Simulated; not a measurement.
# Ru4Se8, r2SCAN: a self-consistent calculation at fixed positions

Program: an electronic-structure code (development build), plane waves with its own PAW datasets. The cell is a slab in vacuum. It was generated, and needn't be a real material.

## Input

Lengths are in Å, energies in eV and positions fractional. Keys for the starting density, mixing and convergence are left out.

```yaml
crystal:
  lattice:
    - [8.297333, 0.0, 0.0]
    - [-0.444503, -5.919247, 0.0]
    - [0.0, 0.0, 20.19958227]
  atoms:
    - { symbol: Ru, position: [0.416649, 0.978651, 0.57377679] }
    - { symbol: Ru, position: [0.922674, 0.993505, 0.57352422] }
    - { symbol: Ru, position: [0.17666, 0.463832, 0.46674249] }
    - { symbol: Ru, position: [0.693697, 0.508243, 0.46772565] }
    - { symbol: Se, position: [0.808948, 0.383641, 0.57253739] }
    - { symbol: Se, position: [0.962034, 0.62667, 0.42080078] }
    - { symbol: Se, position: [0.681993, 0.098365, 0.42720272] }
    - { symbol: Se, position: [0.302618, 0.851372, 0.47661297] }
    - { symbol: Se, position: [0.026499, 0.620518, 0.57919922] }
    - { symbol: Se, position: [0.433371, 0.368852, 0.52371793] }
    - { symbol: Se, position: [0.693209, 0.884054, 0.5217655] }
    - { symbol: Se, position: [0.060825, 0.122348, 0.47243505] }
kpoints:
  mp_grid: { grid: [2, 3, 1], shift: [0.5, 0.5, 0.0] }
magnetization:
  spin_polarized: false
scf:
  occupations: { method: fermi_dirac }
  lower_state_search: "off"
hamiltonian:
  pseudopotentials: { kind: paw }
  xc: r2scan
efield:
  axis: 3
  dipole_correction: true
basis:
  ecutwfc: 500
```

## Result

- Free energy: -67382.5804 eV per cell, -5615.2150 eV per atom (its zero depends on the PAW datasets)
- Energy extrapolated to zero smearing: -67382.4643 eV per cell
- Valence electrons: 192
- k-points at the start of the run: 3
- Spin: not polarised

Electrons near each atom are the smooth valence density's integral over a sphere (radii in Å: Ru 1.40, Se 1.40). The spheres may overlap, only waves up to 11 Å⁻¹ are summed, and the values aren't ionic charges.

| Atom | Electrons |
|---|---|
| Ru 1 | 15.03 |
| Ru 2 | 15.34 |
| Ru 3 | 15.44 |
| Ru 4 | 15.16 |
| Se 5 | 15.24 |
| Se 6 | 15.14 |
| Se 7 | 15.02 |
| Se 8 | 15.17 |
| Se 9 | 15.19 |
| Se 10 | 15.09 |
| Se 11 | 15.43 |
| Se 12 | 15.27 |

Long-wave Fourier components of the smooth valence density, as its integral over the cell times exp(-iG·r), in electrons:

| h k l | d, Å | Re | Im |
|---|---|---|---|
| 0 0 1 | 20.200 | -178 | 7.02 |
| 0 0 2 | 10.100 | 140 | -11.0 |
| 1 0 0 | 8.274 | 20.5 | 17.1 |
| 1 0 1 | 7.657 | -17.8 | -13.7 |
| 1 0 -1 | 7.657 | -15.8 | -14.8 |
| 0 0 3 | 6.733 | -89.3 | 10.2 |
| 1 0 2 | 6.401 | 9.55 | 6.31 |
| 1 0 -2 | 6.401 | 4.40 | 6.58 |
| 0 1 0 | 5.919 | 0.45 | 2.72 |
| 0 1 1 | 5.680 | -0.89 | 2.63 |
| 0 1 -1 | 5.680 | 0.27 | -6.52 |
| 1 0 3 | 5.223 | 0.76 | 2.02 |
| 1 0 -3 | 5.223 | 10.7 | 5.66 |
| 0 1 2 | 5.107 | 0.96 | -8.20 |

This state isn't known to be the ground state.
